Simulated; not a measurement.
# Ag4As8Ce4, PBE +U: a self-consistent calculation at fixed positions

Program: an electronic-structure code (development build), plane waves with its own PAW datasets. The cell is a slab in vacuum. It was generated, and needn't be a real material.

## Input

Lengths are in Å, energies in eV and positions fractional. Keys for the starting density, mixing and convergence are left out.

```yaml
crystal:
  lattice:
    - [4.087088, 0.0, 0.0]
    - [-0.073707, -4.172191, 0.0]
    - [0.0, 0.0, 36.26238286]
  atoms:
    - { symbol: Ag, position: [0.259189, 0.760177, 0.23440269] }
    - { symbol: Ag, position: [0.307814, 0.780708, 0.52540642] }
    - { symbol: Ag, position: [0.77323, 0.26886, 0.23444928] }
    - { symbol: Ag, position: [0.803879, 0.302563, 0.52562596] }
    - { symbol: As, position: [0.265304, 0.254442, 0.28629663] }
    - { symbol: As, position: [0.35088, 0.300346, 0.57451906] }
    - { symbol: As, position: [0.808388, 0.782375, 0.47698714] }
    - { symbol: As, position: [0.880703, 0.831975, 0.76559731] }
    - { symbol: Ce, position: [0.290991, 0.281775, 0.44795563] }
    - { symbol: Ce, position: [0.377476, 0.311683, 0.7372402] }
    - { symbol: Ce, position: [0.766653, 0.768529, 0.31245918] }
    - { symbol: Ce, position: [0.863924, 0.822822, 0.6038475] }
    - { symbol: As, position: [0.278679, 0.768281, 0.37883294] }
    - { symbol: As, position: [0.353527, 0.81787, 0.67190725] }
    - { symbol: As, position: [0.782382, 0.267305, 0.38164899] }
    - { symbol: As, position: [0.850247, 0.32446, 0.67125971] }
kpoints:
  mp_grid: { grid: [5, 4, 1], shift: [0.0, 0.0, 0.0] }
magnetization:
  spin_polarized: false
scf:
  occupations: { method: fermi_dirac }
hamiltonian:
  pseudopotentials: { kind: paw }
  xc: pbe
  hubbard:
    projectors: all-electron-ortho-atomic
    sites: [{ species: Ce, l: f, u: 8.29, j: 0.53 }]
efield:
  axis: 3
  dipole_correction: true
basis:
  ecutwfc: 420
```

## Result

- Free energy: -95512.1428 eV per cell, -5969.5089 eV per atom (its zero depends on the PAW datasets)
- Energy extrapolated to zero smearing: -95511.8629 eV per cell
- Valence electrons: 244
- k-points at the start of the run: 11
- Spin: not polarised

Electrons near each atom are the smooth valence density's integral over a sphere (radii in Å: Ag 1.40, As 1.40, Ce 1.40). The spheres may overlap, only waves up to 11 Å⁻¹ are summed, and the values aren't ionic charges.

| Atom | Electrons |
|---|---|
| Ag 1 | 17.98 |
| Ag 2 | 18.17 |
| Ag 3 | 17.99 |
| Ag 4 | 18.18 |
| As 5 | 14.08 |
| As 6 | 14.15 |
| As 7 | 14.15 |
| As 8 | 13.90 |
| Ce 9 | 9.22 |
| Ce 10 | 9.17 |
| Ce 11 | 9.22 |
| Ce 12 | 9.21 |
| As 13 | 13.88 |
| As 14 | 13.88 |
| As 15 | 13.88 |
| As 16 | 13.88 |

Eigenvalues of the Hubbard occupation matrices (for one spin):

- Ce 9 4f: 0.00 0.00 0.00 0.01 0.01 0.01 0.38
- Ce 10 4f: 0.01 0.01 0.01 0.01 0.01 0.01 0.30
- Ce 11 4f: 0.01 0.01 0.01 0.01 0.01 0.01 0.36
- Ce 12 4f: 0.00 0.00 0.01 0.01 0.01 0.01 0.37

Long-wave Fourier components of the smooth valence density, as its integral over the cell times exp(-iG·r), in electrons:

| h k l | d, Å | Re | Im |
|---|---|---|---|
| 0 0 1 | 36.262 | -126 | -16.6 |
| 0 0 2 | 18.131 | -27.9 | -10.3 |
| 0 0 3 | 12.088 | 4.39 | 27.3 |
| 0 0 4 | 9.066 | 56.2 | -2.77 |
| 0 0 5 | 7.253 | -12.1 | -2.23 |
| 0 0 6 | 6.044 | -17.3 | -34.4 |
| 0 0 7 | 5.180 | -31.2 | 49.0 |
| 0 0 8 | 4.533 | 33.9 | -19.5 |
| 0 1 0 | 4.172 | 1.00 | -0.39 |
| 0 1 1 | 4.145 | -6.13 | 4.47 |
| 0 1 -1 | 4.145 | 11.0 | -1.98 |
| 1 0 0 | 4.087 | 4.50 | -1.45 |
| 0 1 2 | 4.066 | -9.46 | 5.67 |
| 0 1 -2 | 4.066 | 0.22 | -0.71 |

This state isn't known to be the ground state.
